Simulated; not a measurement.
# B2Os3Lu, PBE: a self-consistent calculation at fixed positions

Program: an electronic-structure code (development build), plane waves with its own PAW datasets. The cell is disordered. It was generated, and needn't be a real material.

## Input

Lengths are in Å, energies in eV and positions fractional. Keys for the starting density, mixing and convergence are left out.

```yaml
crystal:
  lattice:
    - [4.289616, -0.12951, 0.581674]
    - [0.357896, 4.269589, 0.732429]
    - [0.110083, -0.316586, 4.326904]
  atoms:
    - { symbol: B, position: [0.956244, 0.159167, 0.141229] }
    - { symbol: B, position: [0.774073, 0.055313, 0.534854] }
    - { symbol: Os, position: [0.234668, 0.974633, 0.744385] }
    - { symbol: Os, position: [0.464494, 0.116247, 0.193175] }
    - { symbol: Os, position: [0.541932, 0.47048, 0.705005] }
    - { symbol: Lu, position: [0.08014, 0.632895, 0.305434] }
kpoints:
  mp_grid: { grid: [4, 4, 4], shift: [0.0, 0.0, 0.0] }
magnetization:
  spin_polarized: false
scf:
  occupations: { method: fermi_dirac }
  lower_state_search: "off"
hamiltonian:
  pseudopotentials: { kind: paw }
  xc: pbe
basis:
  ecutwfc: 420
```

## Result

- Free energy: -49194.1879 eV per cell, -8199.0313 eV per atom (its zero depends on the PAW datasets)
- Energy extrapolated to zero smearing: -49194.1208 eV per cell
- Valence electrons: 79
- k-points at the start of the run: 36
- Spin: not polarised

Electrons near each atom are the smooth valence density's integral over a sphere (radii in Å: B 1.15, Os 1.40, Lu 1.40). The spheres may overlap, only waves up to 11 Å⁻¹ are summed, and the values aren't ionic charges.

| Atom | Electrons |
|---|---|
| B 1 | 3.28 |
| B 2 | 3.23 |
| Os 3 | 15.45 |
| Os 4 | 15.49 |
| Os 5 | 15.14 |
| Lu 6 | 23.52 |

Long-wave Fourier components of the smooth valence density, as its integral over the cell times exp(-iG·r), in electrons:

| h k l | d, Å | Re | Im |
|---|---|---|---|
| 0 1 0 | 4.318 | -1.71 | 4.42 |
| 0 0 1 | 4.267 | -7.25 | -8.11 |
| 1 0 0 | 4.266 | -1.84 | -18.7 |
| 1 0 1 | 3.282 | -8.39 | -14.6 |
| 0 1 1 | 3.178 | 13.8 | -2.04 |
| 1 1 0 | 3.130 | 1.39 | 12.3 |
| 1 -1 0 | 2.948 | -13.6 | -23.0 |
| 0 1 -1 | 2.910 | 1.88 | -10.8 |
| 1 0 -1 | 2.807 | -2.04 | 14.5 |
| 1 1 1 | 2.769 | 22.9 | 14.7 |
| 1 -1 1 | 2.481 | 2.60 | 23.3 |
| 1 -1 -1 | 2.373 | 1.63 | -21.4 |
| 1 1 -1 | 2.334 | -25.2 | -20.5 |
| 0 2 0 | 2.159 | 10.5 | -16.1 |

This state isn't known to be the ground state.
